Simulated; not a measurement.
# F12Sr2Pd2, LDA +U: a self-consistent calculation at fixed positions

Program: an electronic-structure code (development build), plane waves with its own PAW datasets. The cell is a known structure type with other elements put in, at an estimated volume. It was generated, and needn't be a real material.

## Input

Lengths are in Å, energies in eV and positions fractional. Keys for the starting density, mixing and convergence are left out.

```yaml
crystal:
  lattice:
    - [2.512554, 4.545838, 0.0]
    - [-5.233184, 0.0, 0.0]
    - [-2.360986, -1.330571, 10.033888]
  atoms:
    - { symbol: F, position: [0.3599, 0.9432, 0.1337] }
    - { symbol: F, position: [0.6401, 0.0568, 0.8663] }
    - { symbol: F, position: [0.0299, 0.4812, 0.364] }
    - { symbol: F, position: [0.9701, 0.5188, 0.636] }
    - { symbol: Sr, position: [0.5, 0.5, 0.5] }
    - { symbol: F, position: [0.7533, 0.8751, 0.3644] }
    - { symbol: F, position: [0.2467, 0.1249, 0.6356] }
    - { symbol: Sr, position: [0.0, 0.0, 0.0] }
    - { symbol: F, position: [0.427, 0.178, 0.3679] }
    - { symbol: F, position: [0.573, 0.822, 0.6321] }
    - { symbol: F, position: [0.9785, 0.2632, 0.1323] }
    - { symbol: F, position: [0.0215, 0.7368, 0.8677] }
    - { symbol: F, position: [0.6546, 0.5465, 0.1375] }
    - { symbol: F, position: [0.3454, 0.4535, 0.8625] }
    - { symbol: Pd, position: [0.70029, 0.21634, 0.25005] }
    - { symbol: Pd, position: [0.29971, 0.78366, 0.74995] }
kpoints:
  mp_grid: { grid: [4, 4, 2], shift: [0.5, 0.0, 0.5] }
magnetization:
  spin_polarized: false
scf:
  occupations: { method: fermi_dirac }
  lower_state_search: "off"
hamiltonian:
  pseudopotentials: { kind: paw }
  xc: lda
  hubbard:
    projectors: all-electron-ortho-atomic
    sites: [{ species: Pd, l: d, u: 2.63, j: 1.0 }]
basis:
  ecutwfc: 420
```

## Result

- Free energy: -30102.6886 eV per cell, -1881.4180 eV per atom (its zero depends on the PAW datasets)
- Energy extrapolated to zero smearing: -30102.6884 eV per cell
- Valence electrons: 140
- k-points at the start of the run: 16
- Spin: not polarised

Electrons near each atom are the smooth valence density's integral over a sphere (radii in Å: F 0.96, Sr 1.40, Pd 1.40). The spheres may overlap, only waves up to 11 Å⁻¹ are summed, and the values aren't ionic charges.

| Atom | Electrons |
|---|---|
| F 1 | 6.66 |
| F 2 | 6.66 |
| F 3 | 6.63 |
| F 4 | 6.63 |
| Sr 5 | 8.30 |
| F 6 | 6.66 |
| F 7 | 6.66 |
| Sr 8 | 8.31 |
| F 9 | 6.65 |
| F 10 | 6.65 |
| F 11 | 6.65 |
| F 12 | 6.65 |
| F 13 | 6.63 |
| F 14 | 6.63 |
| Pd 15 | 17.62 |
| Pd 16 | 17.62 |

Eigenvalues of the Hubbard occupation matrices (for one spin):

- Pd 15 4d: 0.50 0.50 0.98 0.99 0.99
- Pd 16 4d: 0.50 0.50 0.98 0.99 0.99

Long-wave Fourier components of the smooth valence density, as its integral over the cell times exp(-iG·r), in electrons:

| h k l | d, Å | Re | Im |
|---|---|---|---|
| 0 0 2 | 5.017 | -24.6 | 0.00 |
| 0 1 0 | 4.535 | 6.62 | 0.00 |
| 1 0 0 | 4.506 | -10.0 | 0.00 |
| 1 -1 -1 | 4.421 | 3.37 | 0.00 |
| 0 1 1 | 4.369 | -22.3 | 0.00 |
| 1 -1 0 | 4.335 | -21.3 | 0.00 |
| 1 0 -1 | 4.329 | -21.2 | 0.00 |
| 0 1 -1 | 3.930 | 41.9 | 0.00 |
| 1 0 1 | 3.923 | 40.5 | 0.00 |
| 1 -1 -2 | 3.808 | 39.8 | 0.00 |
| 1 -1 1 | 3.648 | -4.89 | 0.00 |
| 0 1 2 | 3.627 | -5.19 | 0.00 |
| 1 0 -2 | 3.596 | 10.1 | 0.00 |
| 0 0 3 | 3.345 | 0.06 | 0.00 |

This state isn't known to be the ground state.
